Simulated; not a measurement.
# GeB2S4Ba, PBE: a self-consistent calculation at fixed positions

Program: an electronic-structure code (development build), plane waves with its own PAW datasets. The cell is a known structure type with other elements put in, then strained and with its atoms displaced. It was generated, and needn't be a real material.

## Input

Lengths are in Å, energies in eV and positions fractional. Keys for the starting density, mixing and convergence are left out.

```yaml
crystal:
  lattice:
    - [-3.2393, 3.273196, 3.885433]
    - [3.280111, -3.333271, 3.971356]
    - [3.26882, 3.362791, -3.936598]
  atoms:
    - { symbol: Ge, position: [0.501974, 0.553507, 0.057829] }
    - { symbol: B, position: [0.743102, 0.240091, 0.512116] }
    - { symbol: B, position: [0.239521, 0.750212, 0.476943] }
    - { symbol: S, position: [0.518517, 0.501716, 0.32936] }
    - { symbol: S, position: [0.440186, 0.841247, 0.994781] }
    - { symbol: S, position: [0.121785, 0.106712, 0.562346] }
    - { symbol: S, position: [0.858413, 0.421767, 0.971179] }
    - { symbol: Ba, position: [0.956284, 0.990858, 0.993269] }
kpoints:
  mp_grid: { grid: [4, 4, 4], shift: [0.0, 0.0, 0.0] }
magnetization:
  spin_polarized: false
scf:
  occupations: { method: fermi_dirac }
  lower_state_search: "off"
hamiltonian:
  pseudopotentials: { kind: paw }
  xc: pbe
total_charge: 1
basis:
  ecutwfc: 420
```

## Result

- Free energy: -14166.8486 eV per cell, -1770.8561 eV per atom (its zero depends on the PAW datasets)
- Energy extrapolated to zero smearing: -14166.8175 eV per cell
- Valence electrons: 53
- k-points at the start of the run: 36
- Spin: not polarised

Electrons near each atom are the smooth valence density's integral over a sphere (radii in Å: Ge 1.40, B 1.15, S 1.32, Ba 1.40). The spheres may overlap, only waves up to 11 Å⁻¹ are summed, and the values aren't ionic charges.

| Atom | Electrons |
|---|---|
| Ge 1 | 13.84 |
| B 2 | 2.03 |
| B 3 | 1.99 |
| S 4 | 5.81 |
| S 5 | 5.42 |
| S 6 | 5.15 |
| S 7 | 5.19 |
| Ba 8 | 7.37 |

Long-wave Fourier components of the smooth valence density, as its integral over the cell times exp(-iG·r), in electrons:

| h k l | d, Å | Re | Im |
|---|---|---|---|
| 0 1 -1 | 5.108 | -9.94 | -0.64 |
| 0 1 0 | 5.056 | -7.05 | 3.17 |
| 1 0 0 | 5.031 | -8.08 | 1.13 |
| 1 0 -1 | 5.004 | -7.75 | -3.65 |
| 0 0 1 | 4.682 | 15.4 | -5.24 |
| 1 -1 0 | 4.640 | 14.0 | 4.90 |
| 1 1 -1 | 3.928 | 7.03 | 1.12 |
| 1 -1 1 | 3.318 | 7.19 | -0.30 |
| 1 -1 -1 | 3.274 | 5.00 | 10.1 |
| 0 2 -1 | 3.025 | 12.9 | 6.36 |
| 1 1 -2 | 3.014 | 12.7 | -3.94 |
| 1 1 0 | 3.004 | 16.6 | -9.98 |
| 2 0 -1 | 2.971 | 14.3 | 14.0 |
| 0 1 -2 | 2.787 | -2.42 | 0.12 |

This state isn't known to be the ground state.
